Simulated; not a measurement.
# B4Rh5Ca2, a composed functional: a self-consistent calculation at fixed positions

Program: an electronic-structure code (development build), plane waves with its own PAW datasets. The cell is strained, with displaced atoms. It was generated, and needn't be a real material.

## Input

Lengths are in Å, energies in eV and positions fractional. Keys for the starting density, mixing and convergence are left out.

```yaml
crystal:
  lattice:
    - [-5.364554, -0.07356, 0.05617]
    - [2.624564, -0.096786, 5.548525]
    - [2.7478, 4.972935, -0.143878]
  atoms:
    - { symbol: B, position: [0.455735, 0.238395, 0.633438] }
    - { symbol: B, position: [0.793549, 0.272198, 0.301614] }
    - { symbol: B, position: [0.502026, 0.72172, 0.32975] }
    - { symbol: B, position: [0.206126, 0.728987, 0.69125] }
    - { symbol: Rh, position: [0.27453, 0.514288, 0.507849] }
    - { symbol: Rh, position: [0.70711, 0.4791, 0.477744] }
    - { symbol: Rh, position: [0.533557, 0.013645, 0.026936] }
    - { symbol: Ca, position: [0.164399, 0.274873, 0.034355] }
    - { symbol: Ca, position: [0.84238, 0.701337, 0.988969] }
    - { symbol: Rh, position: [0.009576, 0.97608, 0.488972] }
    - { symbol: Rh, position: [0.455974, 0.008409, 0.486198] }
kpoints:
  mp_grid: { grid: [4, 3, 4], shift: [0.0, 0.5, 0.0] }
magnetization:
  spin_polarized: false
scf:
  occupations: { method: fermi_dirac }
  lower_state_search: "off"
hamiltonian:
  pseudopotentials: { kind: paw }
  xc: { exchange: r2scan, correlation: pbesol }
basis:
  ecutwfc: 500
```

## Result

- Free energy: -36398.5001 eV per cell, -3308.9546 eV per atom (its zero depends on the PAW datasets)
- Energy extrapolated to zero smearing: -36398.4444 eV per cell
- Valence electrons: 117
- k-points at the start of the run: 26
- Spin: not polarised

Electrons near each atom are the smooth valence density's integral over a sphere (radii in Å: B 1.15, Rh 1.40, Ca 1.40). The spheres may overlap, only waves up to 11 Å⁻¹ are summed, and the values aren't ionic charges.

| Atom | Electrons |
|---|---|
| B 1 | 3.83 |
| B 2 | 3.17 |
| B 3 | 3.26 |
| B 4 | 3.06 |
| Rh 5 | 17.01 |
| Rh 6 | 17.05 |
| Rh 7 | 16.66 |
| Ca 8 | 8.58 |
| Ca 9 | 8.51 |
| Rh 10 | 16.83 |
| Rh 11 | 17.08 |

Long-wave Fourier components of the smooth valence density, as its integral over the cell times exp(-iG·r), in electrons:

| h k l | d, Å | Re | Im |
|---|---|---|---|
| 0 1 0 | 5.571 | 10.1 | -0.77 |
| 0 0 1 | 4.931 | -31.4 | -7.38 |
| 1 0 -1 | 4.445 | -3.44 | 5.58 |
| 1 -1 -1 | 4.318 | -7.87 | 6.62 |
| 1 -1 0 | 4.307 | -3.39 | -6.41 |
| 1 0 0 | 4.292 | -13.6 | -2.70 |
| 0 1 -1 | 3.781 | 12.3 | 0.85 |
| 0 1 1 | 3.609 | 6.65 | -3.96 |
| 1 1 -1 | 2.988 | -22.9 | 1.51 |
| 1 -2 0 | 2.911 | -16.7 | -6.01 |
| 1 1 0 | 2.897 | -11.1 | 1.63 |
| 1 -2 -1 | 2.873 | -20.3 | 7.26 |
| 0 2 0 | 2.786 | 34.9 | -1.08 |
| 1 0 -2 | 2.782 | -0.95 | -3.51 |

This state isn't known to be the ground state.
